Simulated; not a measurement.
# HoGe, PBE: a self-consistent calculation at fixed positions

Program: an electronic-structure code (development build), plane waves with its own PAW datasets. The cell is a known structure type with other elements put in, then strained and with its atoms displaced. It was generated, and needn't be a real material.

## Input

Lengths are in Å, energies in eV and positions fractional. Keys for the starting density, mixing and convergence are left out.

```yaml
crystal:
  lattice:
    - [-0.001958, 2.931463, 2.815092]
    - [2.90015, 0.033093, 2.780042]
    - [2.974308, 2.97057, -0.041064]
  atoms:
    - { symbol: Ho, position: [0.001598, 0.997105, 0.011457] }
    - { symbol: Ge, position: [0.502952, 0.488458, 0.499765] }
kpoints:
  mp_grid: { grid: [5, 6, 5], shift: [0.0, 0.5, 0.0] }
magnetization:
  spin_polarized: false
scf:
  occupations: { method: fermi_dirac }
  lower_state_search: "off"
hamiltonian:
  pseudopotentials: { kind: paw }
  xc: pbe
basis:
  ecutwfc: 420
```

## Result

- Free energy: -15612.9021 eV per cell, -7806.4511 eV per atom (its zero depends on the PAW datasets)
- Energy extrapolated to zero smearing: -15612.5768 eV per cell
- Valence electrons: 35
- k-points at the start of the run: 75
- Spin: not polarised

Electrons near each atom are the smooth valence density's integral over a sphere (radii in Å: Ho 1.40, Ge 1.40). The spheres may overlap, only waves up to 11 Å⁻¹ are summed, and the values aren't ionic charges.

| Atom | Electrons |
|---|---|
| Ho 1 | 18.95 |
| Ge 2 | 12.98 |

Long-wave Fourier components of the smooth valence density, as its integral over the cell times exp(-iG·r), in electrons:

| h k l | d, Å | Re | Im |
|---|---|---|---|
| 0 0 1 | 3.402 | 4.25 | -1.08 |
| 1 0 0 | 3.344 | 4.23 | 0.05 |
| 1 1 1 | 3.337 | 4.20 | -1.50 |
| 0 1 0 | 3.289 | 4.19 | -0.48 |
| 0 1 1 | 2.937 | 22.8 | 0.00 |
| 1 0 1 | 2.934 | 22.8 | -1.25 |
| 1 1 0 | 2.817 | 22.2 | 0.61 |
| 1 1 2 | 2.102 | 17.4 | -0.92 |
| 1 0 -1 | 2.061 | 17.1 | 0.46 |
| 1 -1 0 | 2.050 | 17.1 | -0.95 |
| 0 1 -1 | 2.034 | 16.9 | 1.39 |
| 2 1 1 | 2.030 | 16.9 | -0.44 |
| 1 2 1 | 2.007 | 16.7 | 0.50 |
| 0 1 2 | 1.790 | 1.50 | -1.52 |

This state isn't known to be the ground state.
